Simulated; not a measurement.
# SnSb, PBEsol: a self-consistent calculation at fixed positions

Program: an electronic-structure code (development build), plane waves with its own PAW datasets. The cell matches entry 1538645 of the Crystallography Open Database, at 1.024 times its volume per atom.

## Input

Lengths are in Å, energies in eV and positions fractional. Keys for the starting density, mixing and convergence are left out.

```yaml
crystal:
  lattice:
    - [3.529429, 0.0, 0.0]
    - [0.0, 3.529429, 0.0]
    - [0.0, 0.0, 3.529429]
  atoms:
    - { symbol: Sn, position: [0.5, 0.5, 0.5] }
    - { symbol: Sb, position: [0.0, 0.0, 0.0] }
kpoints:
  mp_grid: { grid: [5, 5, 5], shift: [0.5, 0.5, 0.5] }
magnetization:
  spin_polarized: false
scf:
  occupations: { method: fermi_dirac }
  lower_state_search: "off"
hamiltonian:
  pseudopotentials: { kind: paw }
  xc: pbesol
basis:
  ecutwfc: 420
```

## Result

- Free energy: -12357.4265 eV per cell, -6178.7132 eV per atom (its zero depends on the PAW datasets)
- Energy extrapolated to zero smearing: -12357.4168 eV per cell
- Valence electrons: 29
- k-points at the start of the run: 10
- Spin: not polarised

Electrons near each atom are the smooth valence density's integral over a sphere (radii in Å: Sn 1.40, Sb 1.40). The spheres may overlap, only waves up to 11 Å⁻¹ are summed, and the values aren't ionic charges.

| Atom | Electrons |
|---|---|
| Sn 1 | 12.35 |
| Sb 2 | 13.18 |

Long-wave Fourier components of the smooth valence density, as its integral over the cell times exp(-iG·r), in electrons:

| h k l | d, Å | Re | Im |
|---|---|---|---|
| 0 0 1 | 3.529 | 0.77 | 0.00 |
| 0 1 0 | 3.529 | 0.77 | 0.00 |
| 1 0 0 | 3.529 | 0.77 | 0.00 |
| 0 1 1 | 2.496 | 14.3 | 0.00 |
| 0 1 -1 | 2.496 | 14.3 | 0.00 |
| 1 0 1 | 2.496 | 14.3 | 0.00 |
| 1 0 -1 | 2.496 | 14.3 | 0.00 |
| 1 1 0 | 2.496 | 14.3 | 0.00 |
| 1 -1 0 | 2.496 | 14.3 | 0.00 |
| 1 1 1 | 2.038 | 0.64 | 0.00 |
| 1 1 -1 | 2.038 | 0.64 | 0.00 |
| 1 -1 1 | 2.038 | 0.64 | 0.00 |
| 1 -1 -1 | 2.038 | 0.64 | 0.00 |
| 0 0 2 | 1.765 | 9.25 | 0.00 |

This state isn't known to be the ground state.
